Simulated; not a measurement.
# O, r2SCAN: a self-consistent calculation at fixed positions

Program: an electronic-structure code (development build), plane waves with its own PAW datasets. The system is an isolated atom, molecule or cluster in a periodic box.

## Input

Lengths are in Å, energies in eV and positions fractional. Keys for the starting density, mixing and convergence are left out.

```yaml
crystal:
  lattice:
    - [11.531312, 0.0, 0.0]
    - [0.0, 8.415288, 0.0]
    - [0.0, 0.0, 10.857245]
  atoms:
    - { symbol: O, position: [0.190547, 0.374004, 0.418198] }
kpoints:
  mp_grid: { grid: [1, 1, 1], shift: [0.0, 0.0, 0.0] }
magnetization:
  spin_polarized: false
scf:
  occupations: { method: fermi_dirac, width: 0.1248 }
  lower_state_search: "off"
hamiltonian:
  pseudopotentials: { kind: paw }
  xc: r2scan
basis:
  ecutwfc: 500
```

## Result

- Free energy: -560.7389 eV per cell, -560.7389 eV per atom (its zero depends on the PAW datasets)
- Energy extrapolated to zero smearing: -560.5006 eV per cell
- Valence electrons: 6
- k-points at the start of the run: 1
- Spin: not polarised

Electrons near each atom are the smooth valence density's integral over a sphere (radii in Å: O 0.95). The spheres may overlap, only waves up to 11 Å⁻¹ are summed, and the values aren't ionic charges.

| Atom | Electrons |
|---|---|
| O 1 | 5.02 |

Long-wave Fourier components of the smooth valence density, as its integral over the cell times exp(-iG·r), in electrons:

| h k l | d, Å | Re | Im |
|---|---|---|---|
| 1 0 0 | 11.531 | 2.13 | -5.44 |
| 0 0 1 | 10.857 | -5.07 | -2.86 |
| 0 1 0 | 8.415 | -4.01 | -4.06 |
| 1 0 1 | 7.905 | -4.40 | 3.58 |
| 1 0 -1 | 7.905 | 0.79 | 5.62 |
| 1 1 0 | 6.798 | -5.11 | 2.20 |
| 1 -1 0 | 6.798 | 2.26 | 5.09 |
| 0 1 1 | 6.651 | 1.45 | 5.35 |
| 0 1 -1 | 6.651 | 5.33 | 1.52 |
| 2 0 0 | 5.766 | -3.97 | -3.68 |
| 1 1 1 | 5.762 | 5.38 | 0.58 |
| 1 1 -1 | 5.762 | 3.28 | -4.30 |
| 1 -1 1 | 5.762 | 0.52 | -5.38 |
| 1 -1 -1 | 5.762 | -4.34 | -3.22 |

This state isn't known to be the ground state.
